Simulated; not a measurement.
# Pb2Bi2Cl2O4, a composed functional: a self-consistent calculation at fixed positions

Program: an electronic-structure code (development build), plane waves with its own PAW datasets. The cell matches entry 9012425 of the Crystallography Open Database, at 0.984 times its volume per atom.

## Input

Lengths are in Å, energies in eV and positions fractional. Keys for the starting density, mixing and convergence are left out.

```yaml
crystal:
  lattice:
    - [-5.597126, 0.0, 0.0]
    - [0.0, -5.545402, 0.0]
    - [2.798563, 0.0, 6.179517]
  atoms:
    - { symbol: Pb, position: [0.385, 0.75, 0.77] }
    - { symbol: Pb, position: [0.615, 0.25, 0.23] }
    - { symbol: Bi, position: [0.09, 0.75, 0.18] }
    - { symbol: Bi, position: [0.91, 0.25, 0.82] }
    - { symbol: Cl, position: [0.75, 0.75, 0.5] }
    - { symbol: Cl, position: [0.25, 0.25, 0.5] }
    - { symbol: O, position: [0.75, 0.0, 0.0] }
    - { symbol: O, position: [0.25, 0.5, 0.0] }
    - { symbol: O, position: [0.25, 0.0, 0.0] }
    - { symbol: O, position: [0.75, 0.5, 0.0] }
kpoints:
  mp_grid: { grid: [4, 3, 3], shift: [0.0, 0.5, 0.5] }
magnetization:
  spin_polarized: false
scf:
  occupations: { method: fermi_dirac }
  lower_state_search: "off"
hamiltonian:
  pseudopotentials: { kind: paw }
  xc: { exchange: { pbe: 0.79, b88: 0.21 }, correlation: vwn5 }
basis:
  ecutwfc: 420
```

## Result

- Free energy: -53539.7836 eV per cell, -5353.9784 eV per atom (its zero depends on the PAW datasets)
- Energy extrapolated to zero smearing: -53539.7836 eV per cell
- Valence electrons: 96
- k-points at the start of the run: 14
- Spin: not polarised

Electrons near each atom are the smooth valence density's integral over a sphere (radii in Å: Pb 1.40, Bi 1.40, Cl 1.28, O 0.95). The spheres may overlap, only waves up to 11 Å⁻¹ are summed, and the values aren't ionic charges.

| Atom | Electrons |
|---|---|
| Pb 1 | 11.88 |
| Pb 2 | 11.88 |
| Bi 3 | 12.71 |
| Bi 4 | 12.71 |
| Cl 5 | 6.25 |
| Cl 6 | 6.25 |
| O 7 | 5.68 |
| O 8 | 5.68 |
| O 9 | 5.68 |
| O 10 | 5.68 |

Long-wave Fourier components of the smooth valence density, as its integral over the cell times exp(-iG·r), in electrons:

| h k l | d, Å | Re | Im |
|---|---|---|---|
| 0 0 1 | 6.179 | 24.1 | 0.00 |
| 1 0 0 | 5.099 | 3.11 | 0.00 |
| 1 0 -1 | 5.099 | 3.11 | 0.00 |
| 0 1 1 | 4.127 | -0.71 | 0.00 |
| 0 1 -1 | 4.127 | 0.71 | 0.00 |
| 1 1 0 | 3.753 | 13.1 | 0.00 |
| 1 1 -1 | 3.753 | -13.1 | 0.00 |
| 1 -1 0 | 3.753 | -13.1 | 0.00 |
| 1 -1 -1 | 3.753 | 13.1 | 0.00 |
| 1 0 1 | 3.318 | 7.06 | 0.00 |
| 1 0 -2 | 3.318 | 7.06 | 0.00 |
| 0 0 2 | 3.090 | 0.66 | 0.00 |
| 1 1 1 | 2.847 | 33.0 | 0.00 |
| 1 1 -2 | 2.847 | -33.0 | 0.00 |

This state isn't known to be the ground state.
